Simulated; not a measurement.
# O9P3HoNi, PBE: a self-consistent calculation at fixed positions

Program: an electronic-structure code (development build), plane waves with its own PAW datasets. The cell is a known structure type with other elements put in, then strained and with its atoms displaced. It was generated, and needn't be a real material.

## Input

Lengths are in Å, energies in eV and positions fractional. Keys for the starting density, mixing and convergence are left out.

```yaml
crystal:
  lattice:
    - [4.851843, 2.810577, 2.228989]
    - [-4.8683, 2.818197, 2.255166]
    - [-0.00163, -5.648374, 2.266643]
  atoms:
    - { symbol: O, position: [0.650038, 0.896597, 0.946684] }
    - { symbol: O, position: [0.974166, 0.630454, 0.910957] }
    - { symbol: O, position: [0.887014, 0.947601, 0.643491] }
    - { symbol: P, position: [0.469149, 0.000524, 0.90866] }
    - { symbol: P, position: [0.896352, 0.490229, 0.051464] }
    - { symbol: P, position: [0.00437, 0.884298, 0.462985] }
    - { symbol: O, position: [0.269687, 0.862143, 0.604582] }
    - { symbol: O, position: [0.645, 0.268689, 0.854717] }
    - { symbol: O, position: [0.877136, 0.632957, 0.277061] }
    - { symbol: Ho, position: [0.497414, 0.480888, 0.480245] }
    - { symbol: O, position: [0.331559, 0.099595, 0.058625] }
    - { symbol: O, position: [0.053836, 0.350468, 0.106557] }
    - { symbol: O, position: [0.110959, 0.096381, 0.377568] }
    - { symbol: Ni, position: [0.995516, 0.004021, 0.002219] }
kpoints:
  mp_grid: { grid: [4, 4, 4], shift: [0.5, 0.0, 0.5] }
magnetization:
  spin_polarized: false
scf:
  occupations: { method: fermi_dirac }
  lower_state_search: "off"
hamiltonian:
  pseudopotentials: { kind: paw }
  xc: pbe
basis:
  ecutwfc: 420
```

## Result

- Free energy: -24530.6062 eV per cell, -1752.1862 eV per atom (its zero depends on the PAW datasets)
- Energy extrapolated to zero smearing: -24530.1514 eV per cell
- Valence electrons: 108
- k-points at the start of the run: 32
- Spin: not polarised

Electrons near each atom are the smooth valence density's integral over a sphere (radii in Å: O 0.95, P 1.39, Ho 1.40, Ni 1.38). The spheres may overlap, only waves up to 11 Å⁻¹ are summed, and the values aren't ionic charges.

| Atom | Electrons |
|---|---|
| O 1 | 6.05 |
| O 2 | 5.97 |
| O 3 | 5.93 |
| P 4 | 9.02 |
| P 5 | 11.22 |
| P 6 | 10.20 |
| O 7 | 5.96 |
| O 8 | 5.97 |
| O 9 | 6.37 |
| Ho 10 | 18.87 |
| O 11 | 5.94 |
| O 12 | 6.01 |
| O 13 | 5.87 |
| Ni 14 | 18.62 |

Long-wave Fourier components of the smooth valence density, as its integral over the cell times exp(-iG·r), in electrons:

| h k l | d, Å | Re | Im |
|---|---|---|---|
| 0 0 1 | 5.292 | 11.5 | -0.19 |
| 0 1 0 | 5.275 | 12.1 | 0.41 |
| 1 0 0 | 5.248 | 14.4 | 2.81 |
| 0 1 -1 | 4.883 | 28.6 | -16.4 |
| 1 0 -1 | 4.876 | 30.8 | 15.7 |
| 1 -1 0 | 4.860 | 28.1 | -15.1 |
| 1 -1 -1 | 3.585 | -12.6 | 11.6 |
| 1 1 -1 | 3.576 | -11.7 | -8.65 |
| 1 -1 1 | 3.574 | -14.6 | -6.39 |
| 0 1 1 | 3.141 | 16.5 | 2.70 |
| 1 0 1 | 3.132 | 17.1 | 0.08 |
| 1 1 0 | 3.129 | 16.0 | 0.08 |
| 1 0 -2 | 2.896 | 7.02 | 1.22 |
| 0 1 -2 | 2.894 | 6.69 | 4.33 |

This state isn't known to be the ground state.
